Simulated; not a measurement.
# Ag3SI, a composed functional with spin-orbit coupling: a self-consistent calculation at fixed positions

Program: an electronic-structure code (development build), plane waves with its own PAW datasets. The cell is strained, with displaced atoms. It was generated, and needn't be a real material.

## Input

Lengths are in Å, energies in eV and positions fractional. Keys for the starting density, mixing and convergence are left out.

```yaml
crystal:
  lattice:
    - [5.04758, 0.06118, 0.015909]
    - [0.06118, 5.031577, -0.006926]
    - [0.015909, -0.006926, 4.960565]
  atoms:
    - { symbol: Ag, position: [0.474792, 0.510962, 0.989138] }
    - { symbol: Ag, position: [0.972178, 0.486215, 0.499712] }
    - { symbol: Ag, position: [0.470607, 0.009764, 0.512465] }
    - { symbol: S, position: [0.485291, 0.497154, 0.517041] }
    - { symbol: I, position: [0.037301, 0.949912, 0.993369] }
kpoints:
  mp_grid: { grid: [2, 2, 2], shift: [0, 0, 0] }
magnetization:
  noncollinear: true
  spin_orbit: true
scf:
  occupations: { method: fermi_dirac }
hamiltonian:
  pseudopotentials: { kind: paw_fr }
  xc:
    exchange: pbe
    correlation: pbe
    exx: { coeff: 0.236, omega: 0.265 }
basis:
  ecutwfc: 420
```

## Result

The hybrid ran on the mesh above. Its free energy and density were then corrected to a 4×4×4 mesh, by adding the change that a PBE run showed between the two meshes.

- Free energy: -31197.0370 eV per cell, -6239.4074 eV per atom (its zero depends on the PAW datasets)
- Valence electrons: 80
- k-points at the start of the run: 8
- Spin: spinor wavefunctions, with every site's spin moment under 0.01 μB

Electrons near each atom are the smooth valence density's integral over a sphere (radii in Å: Ag 1.40, S 1.32, I 1.40). The spheres may overlap, only waves up to 11 Å⁻¹ are summed, and the values aren't ionic charges.

| Atom | Electrons |
|---|---|
| Ag 1 | 18.01 |
| Ag 2 | 17.93 |
| Ag 3 | 17.95 |
| S 4 | 5.51 |
| I 5 | 15.08 |

Long-wave Fourier components of the smooth valence density, as its integral over the cell times exp(-iG·r), in electrons:

| h k l | d, Å | Re | Im |
|---|---|---|---|
| 1 0 0 | 5.046 | -6.94 | -6.35 |
| 0 1 0 | 5.030 | -7.42 | 2.93 |
| 0 0 1 | 4.960 | -6.75 | 3.40 |
| 1 1 0 | 3.607 | 1.39 | -2.83 |
| 1 0 1 | 3.549 | 1.13 | -6.42 |
| 0 1 -1 | 3.537 | 0.46 | 6.42 |
| 0 1 1 | 3.527 | 0.15 | 6.90 |
| 1 0 -1 | 3.526 | 0.09 | -2.50 |
| 1 -1 0 | 3.520 | -0.79 | -7.25 |
| 1 1 1 | 2.921 | 44.0 | 6.95 |
| 1 1 -1 | 2.914 | 44.0 | 5.77 |
| 1 -1 1 | 2.880 | 42.2 | 2.11 |
| 1 -1 -1 | 2.862 | 41.6 | 1.07 |
| 2 0 0 | 2.523 | 40.4 | 7.66 |

This state isn't known to be the ground state.
